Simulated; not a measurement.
# S2KCr, r2SCAN: a self-consistent calculation at fixed positions

Program: an electronic-structure code (development build), plane waves with its own PAW datasets. The cell matches entry 1538538 of the Crystallography Open Database, at 1.041 times its volume per atom.

## Input

Lengths are in Å, energies in eV and positions fractional. Keys for the starting density, mixing and convergence are left out.

```yaml
crystal:
  lattice:
    - [1.83330689, 1.05846364, 7.1481031]
    - [-1.83330689, 1.05846364, 7.1481031]
    - [0.0, -2.11691714, 7.1481031]
  atoms:
    - { symbol: S, position: [0.276, 0.276, 0.276] }
    - { symbol: S, position: [0.724, 0.724, 0.724] }
    - { symbol: K, position: [0.5, 0.5, 0.5] }
    - { symbol: Cr, position: [0.0, 0.0, 0.0] }
kpoints:
  mp_grid: { grid: [6, 6, 6], shift: [0.5, 0.5, 0.5] }
magnetization:
  spin_polarized: false
scf:
  occupations: { method: fermi_dirac, width: 0.0145 }
  lower_state_search: "off"
hamiltonian:
  pseudopotentials: { kind: paw }
  xc: r2scan
basis:
  ecutwfc: 500
```

## Result

- Free energy: -6739.4233 eV per cell, -1684.8558 eV per atom (its zero depends on the PAW datasets)
- Energy extrapolated to zero smearing: -6739.4188 eV per cell
- Valence electrons: 35
- k-points at the start of the run: 28
- Spin: not polarised

Electrons near each atom are the smooth valence density's integral over a sphere (radii in Å: S 1.32, K 1.40, Cr 1.40). The spheres may overlap, only waves up to 11 Å⁻¹ are summed, and the values aren't ionic charges.

| Atom | Electrons |
|---|---|
| S 1 | 5.40 |
| S 2 | 5.40 |
| K 3 | 7.87 |
| Cr 4 | 13.28 |

Long-wave Fourier components of the smooth valence density, as its integral over the cell times exp(-iG·r), in electrons:

| h k l | d, Å | Re | Im |
|---|---|---|---|
| 1 1 1 | 7.148 | 9.97 | 0.00 |
| 2 2 2 | 3.574 | 12.1 | 0.00 |
| 1 0 0 | 3.141 | 3.42 | 0.00 |
| 0 0 1 | 3.141 | 3.42 | 0.00 |
| 0 1 0 | 3.141 | 3.42 | 0.00 |
| 1 1 0 | 3.045 | 9.36 | 0.00 |
| 1 0 1 | 3.045 | 9.36 | 0.00 |
| 0 1 1 | 3.045 | 9.36 | 0.00 |
| 2 1 1 | 2.732 | 16.9 | 0.00 |
| 1 2 1 | 2.732 | 16.9 | 0.00 |
| 1 1 2 | 2.732 | 16.9 | 0.00 |
| 2 2 1 | 2.552 | 1.31 | 0.00 |
| 2 1 2 | 2.552 | 1.31 | 0.00 |
| 1 2 2 | 2.552 | 1.31 | 0.00 |

This state isn't known to be the ground state.
